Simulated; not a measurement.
# Mn2C2O6, a composed functional +U: a self-consistent calculation at fixed positions

Program: an electronic-structure code (development build), plane waves with its own PAW datasets. The cell is a slab in vacuum. It was generated, and needn't be a real material.

## Input

Lengths are in Å, energies in eV and positions fractional. Keys for the starting density, mixing and convergence are left out.

```yaml
crystal:
  lattice:
    - [5.8109, 0.0, 0.0]
    - [-0.019694, 4.696188, 0.0]
    - [0.0, 0.0, 19.90753242]
  atoms:
    - { symbol: Mn, position: [0.970801, 0.938475, 0.42697406], spin: 4.5 }
    - { symbol: Mn, position: [0.472782, 0.437537, 0.42807355], spin: -4.5 }
    - { symbol: C, position: [0.536026, 0.930229, 0.52269698] }
    - { symbol: C, position: [0.047107, 0.413772, 0.52095524] }
    - { symbol: O, position: [0.573145, 0.204239, 0.52308554] }
    - { symbol: O, position: [0.44928, 0.808099, 0.57302594] }
    - { symbol: O, position: [0.648307, 0.842234, 0.47795331] }
    - { symbol: O, position: [0.051377, 0.170085, 0.52397528] }
    - { symbol: O, position: [0.105727, 0.565886, 0.4731767] }
    - { symbol: O, position: [0.95868, 0.566371, 0.5710528] }
kpoints:
  mp_grid: { grid: [3, 4, 1], shift: [0.5, 0.5, 0.0] }
magnetization:
  spin_polarized: true
scf:
  occupations: { method: fermi_dirac }
hamiltonian:
  pseudopotentials: { kind: paw }
  xc:
    exchange: { pbe: { weight: 1.0, kappa: 1.181, mu: 0.2165 } }
    correlation: { pbe: 1.0 }
  hubbard: { projectors: atomic, sites: [{ species: Mn, l: d, u_eff: 3.68 }] }
efield:
  axis: 3
  dipole_correction: true
basis:
  ecutwfc: 420
```

## Result

- Free energy: -11702.9739 eV per cell, -1170.2974 eV per atom (its zero depends on the PAW datasets)
- Energy extrapolated to zero smearing: -11702.9059 eV per cell
- Valence electrons: 74
- k-points at the start of the run: 6
- Spin: collinear
- Total spin moment of the cell: about 1.6 μB

Electrons near each atom are the smooth valence density's integral over a sphere (radii in Å: Mn 1.40, C 1.06, O 0.95). The spheres may overlap, only waves up to 11 Å⁻¹ are summed, and the values aren't ionic charges. The spin moments are the program's own, from other spheres that don't overlap.

| Atom | Electrons | Spin moment, μB |
|---|---|---|
| Mn 1 | 13.70 | 4.24 |
| Mn 2 | 13.55 | -4.38 |
| C 3 | 6.50 | -0.01 |
| C 4 | 6.67 | -0.01 |
| O 5 | 5.84 | 0.17 |
| O 6 | 5.82 | 0.17 |
| O 7 | 6.14 | 0.04 |
| O 8 | 6.14 | 0.05 |
| O 9 | 6.04 | 0.07 |
| O 10 | 5.65 | 0.42 |

Long-wave Fourier components of the smooth valence density, as the integral over the cell of the density times exp(-iG·r), in electrons:

| h k l | d, Å | Re | Im |
|---|---|---|---|
| 0 0 1 | 19.907 | -68.6 | -6.63 |
| 0 0 2 | 9.954 | 54.1 | 11.2 |
| 0 0 3 | 6.636 | -34.3 | -12.7 |
| 1 0 0 | 5.811 | 1.33 | 1.35 |
| 1 0 1 | 5.578 | -1.05 | -1.75 |
| 1 0 -1 | 5.578 | -1.50 | -0.99 |
| 1 0 2 | 5.018 | 0.74 | 2.06 |
| 1 0 -2 | 5.018 | 1.49 | 0.77 |
| 0 0 4 | 4.977 | 14.0 | 11.0 |
| 0 1 0 | 4.696 | -0.62 | 3.58 |
| 0 1 1 | 4.571 | -0.35 | -3.15 |
| 0 1 -1 | 4.571 | 1.15 | -2.59 |
| 1 0 3 | 4.372 | -0.47 | -2.18 |
| 1 0 -3 | 4.372 | -1.31 | -0.75 |

This state isn't known to be the ground state.
